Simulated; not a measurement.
# Rh2CaB2, PBE: a self-consistent calculation at fixed positions

Program: an electronic-structure code (development build), plane waves with its own PAW datasets. The cell is a crystal's, with a point defect. It was generated, and needn't be a real material.

## Input

Lengths are in Å, energies in eV and positions fractional. Keys for the starting density, mixing and convergence are left out.

```yaml
crystal:
  lattice:
    - [5.568353, 0.005611, -0.035672]
    - [-2.779317, 4.809249, 0.015505]
    - [-0.018758, -0.001416, 2.900224]
  atoms:
    - { symbol: Rh, position: [0.451842, 0.991504, 0.996219] }
    - { symbol: Rh, position: [0.5454, 0.510553, 0.948543] }
    - { symbol: Ca, position: [0.967961, 0.96226, 0.424109] }
    - { symbol: B, position: [0.338402, 0.736791, 0.448233] }
    - { symbol: B, position: [0.692402, 0.363327, 0.443281] }
kpoints:
  mp_grid: { grid: [4, 4, 6], shift: [0.5, 0.5, 0.0] }
magnetization:
  spin_polarized: false
scf:
  occupations: { method: fermi_dirac }
  lower_state_search: "off"
hamiltonian:
  pseudopotentials: { kind: paw }
  xc: pbe
basis:
  ecutwfc: 420
```

## Result

- Free energy: -14933.7207 eV per cell, -2986.7441 eV per atom (its zero depends on the PAW datasets)
- Energy extrapolated to zero smearing: -14933.6752 eV per cell
- Valence electrons: 50
- k-points at the start of the run: 48
- Spin: not polarised

Electrons near each atom are the smooth valence density's integral over a sphere (radii in Å: Rh 1.40, Ca 1.40, B 1.15). The spheres may overlap, only waves up to 11 Å⁻¹ are summed, and the values aren't ionic charges.

| Atom | Electrons |
|---|---|
| Rh 1 | 16.87 |
| Rh 2 | 16.55 |
| Ca 3 | 8.61 |
| B 4 | 3.17 |
| B 5 | 2.85 |

Long-wave Fourier components of the smooth valence density, as its integral over the cell times exp(-iG·r), in electrons:

| h k l | d, Å | Re | Im |
|---|---|---|---|
| 1 0 0 | 4.824 | -21.4 | 1.48 |
| 1 -1 0 | 4.815 | 4.87 | -7.48 |
| 0 1 0 | 4.812 | 5.75 | 4.08 |
| 0 0 1 | 2.900 | 13.1 | 0.15 |
| 2 -1 0 | 2.784 | 7.07 | 11.3 |
| 1 1 0 | 2.782 | 6.72 | -5.69 |
| 1 -2 0 | 2.777 | -12.8 | -0.60 |
| 1 0 -1 | 2.498 | -19.7 | 3.55 |
| 1 -1 -1 | 2.496 | -4.09 | -4.47 |
| 0 1 -1 | 2.485 | -3.48 | 4.44 |
| 0 1 1 | 2.483 | -2.75 | -4.69 |
| 1 0 1 | 2.473 | -20.0 | -5.83 |
| 1 -1 1 | 2.473 | -3.10 | -2.87 |
| 2 0 0 | 2.412 | 17.2 | 2.17 |

This state isn't known to be the ground state.
